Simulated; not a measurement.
# SeN2Be2, r2SCAN with spin-orbit coupling: a self-consistent calculation at fixed positions

Program: an electronic-structure code (development build), plane waves with its own PAW datasets. The cell is a known structure type with other elements put in, then strained and with its atoms displaced. It was generated, and needn't be a real material.

## Input

Lengths are in Å, energies in eV and positions fractional. Keys for the starting density, mixing and convergence are left out.

```yaml
crystal:
  lattice:
    - [1.654402, 2.778209, -0.017236]
    - [-1.515801, 2.698188, -0.003064]
    - [-0.024399, -0.020179, 5.465645]
  atoms:
    - { symbol: Se, position: [0.012335, 0.961117, 0.017247] }
    - { symbol: "N", position: [0.322413, 0.339326, 0.277463] }
    - { symbol: "N", position: [0.59982, 0.692785, 0.726025] }
    - { symbol: Be, position: [0.30649, 0.321138, 0.627082] }
    - { symbol: Be, position: [0.649589, 0.671743, 0.381268] }
kpoints:
  mp_grid: { grid: [6, 7, 4], shift: [0.5, 0.0, 0.5] }
magnetization:
  noncollinear: true
  spin_orbit: true
scf:
  occupations: { method: gaussian, width: 0.0361 }
hamiltonian:
  pseudopotentials: { kind: paw_fr }
  xc: r2scan
basis:
  ecutwfc: 500
```

## Result

- Free energy: -6428.0860 eV per cell, -1285.6172 eV per atom (its zero depends on the PAW datasets)
- Energy extrapolated to zero smearing: -6428.0846 eV per cell
- Valence electrons: 30
- k-points at the start of the run: 84
- Spin: spinor wavefunctions, with every site's spin moment under 0.01 μB

Electrons near each atom are the smooth valence density's integral over a sphere (radii in Å: Se 1.40, N 1.02, Be 1.31). The spheres may overlap, only waves up to 11 Å⁻¹ are summed, and the values aren't ionic charges.

| Atom | Electrons |
|---|---|
| Se 1 | 14.95 |
| N 2 | 4.89 |
| N 3 | 4.86 |
| Be 4 | 2.66 |
| Be 5 | 2.60 |

Long-wave Fourier components of the smooth valence density, as its integral over the cell times exp(-iG·r), in electrons:

| h k l | d, Å | Re | Im |
|---|---|---|---|
| 0 0 1 | 5.465 | 10.5 | -1.39 |
| 1 0 0 | 2.803 | 5.77 | -1.83 |
| 1 1 0 | 2.736 | 7.00 | 1.23 |
| 0 0 2 | 2.733 | 4.10 | -2.07 |
| 0 1 0 | 2.683 | 6.62 | 2.68 |
| 1 0 -1 | 2.506 | 14.2 | 1.58 |
| 1 0 1 | 2.483 | 6.20 | -2.52 |
| 1 1 -1 | 2.453 | 4.82 | 1.91 |
| 1 1 1 | 2.439 | 14.6 | 1.23 |
| 0 1 1 | 2.412 | 5.10 | 1.73 |
| 0 1 -1 | 2.405 | 13.8 | 2.68 |
| 1 0 -2 | 1.968 | 9.10 | 1.43 |
| 1 0 2 | 1.946 | 10.5 | -1.44 |
| 1 1 -2 | 1.940 | 9.56 | 3.25 |

This state isn't known to be the ground state.
